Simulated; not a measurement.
# Ni5Yb, PBE: a self-consistent calculation at fixed positions

Program: an electronic-structure code (development build), plane waves with its own PAW datasets. The cell is strained, with displaced atoms. It was generated, and needn't be a real material.

## Input

Lengths are in Å, energies in eV and positions fractional. Keys for the starting density, mixing and convergence are left out.

```yaml
crystal:
  lattice:
    - [4.810274, -0.082344, -0.073758]
    - [-2.476449, 4.23095, 0.077824]
    - [-0.060767, 0.038952, 3.996167]
  atoms:
    - { symbol: Ni, position: [0.493395, 0.986866, 0.489865] }
    - { symbol: Ni, position: [0.513794, 0.495471, 0.517523] }
    - { symbol: Ni, position: [0.983749, 0.478391, 0.501492] }
    - { symbol: Ni, position: [0.366271, 0.683617, 0.028358] }
    - { symbol: Ni, position: [0.673827, 0.349, 0.005324] }
    - { symbol: Yb, position: [0.020108, 0.027927, 0.961301] }
kpoints:
  mp_grid: { grid: [5, 4, 5], shift: [0.0, 0.5, 0.5] }
magnetization:
  spin_polarized: true
scf:
  occupations: { method: fermi_dirac, width: 0.0556 }
hamiltonian:
  pseudopotentials: { kind: paw }
  xc: pbe
basis:
  ecutwfc: 420
```

## Result

- Free energy: -42994.5212 eV per cell, -7165.7535 eV per atom (its zero depends on the PAW datasets)
- Energy extrapolated to zero smearing: -42994.4654 eV per cell
- Valence electrons: 114
- k-points at the start of the run: 50
- Spin: collinear
- Total spin moment of the cell: about -2.1 μB

Electrons near each atom are the smooth valence density's integral over a sphere (radii in Å: Ni 1.38, Yb 1.40). The spheres may overlap, only waves up to 11 Å⁻¹ are summed, and the values aren't ionic charges. The spin moments are the program's own, from other spheres that don't overlap.

| Atom | Electrons | Spin moment, μB |
|---|---|---|
| Ni 1 | 17.91 | -0.41 |
| Ni 2 | 17.94 | -0.42 |
| Ni 3 | 17.92 | -0.45 |
| Ni 4 | 17.86 | -0.34 |
| Ni 5 | 17.92 | -0.35 |
| Yb 6 | 22.12 | -0.32 |

Long-wave Fourier components of the smooth valence density, as its integral over the cell times exp(-iG·r), in electrons:

| h k l | d, Å | Re | Im |
|---|---|---|---|
| 1 -1 0 | 4.231 | -9.62 | 0.65 |
| 0 1 0 | 4.187 | -11.6 | -3.07 |
| 1 0 0 | 4.109 | -13.7 | 2.04 |
| 0 0 1 | 3.994 | 3.08 | 2.21 |
| 1 -1 -1 | 2.958 | 16.0 | -5.92 |
| 0 1 1 | 2.918 | 18.2 | 2.14 |
| 1 0 -1 | 2.888 | 14.8 | -7.00 |
| 0 1 -1 | 2.864 | 12.7 | -3.02 |
| 1 -1 1 | 2.854 | 19.2 | 8.54 |
| 1 0 1 | 2.841 | 12.6 | 3.24 |
| 1 -2 0 | 2.450 | 25.9 | 6.29 |
| 2 -1 0 | 2.403 | 25.6 | -3.03 |
| 1 1 0 | 2.379 | 24.8 | -14.5 |
| 1 -2 -1 | 2.119 | 45.0 | 3.12 |

This state isn't known to be the ground state.
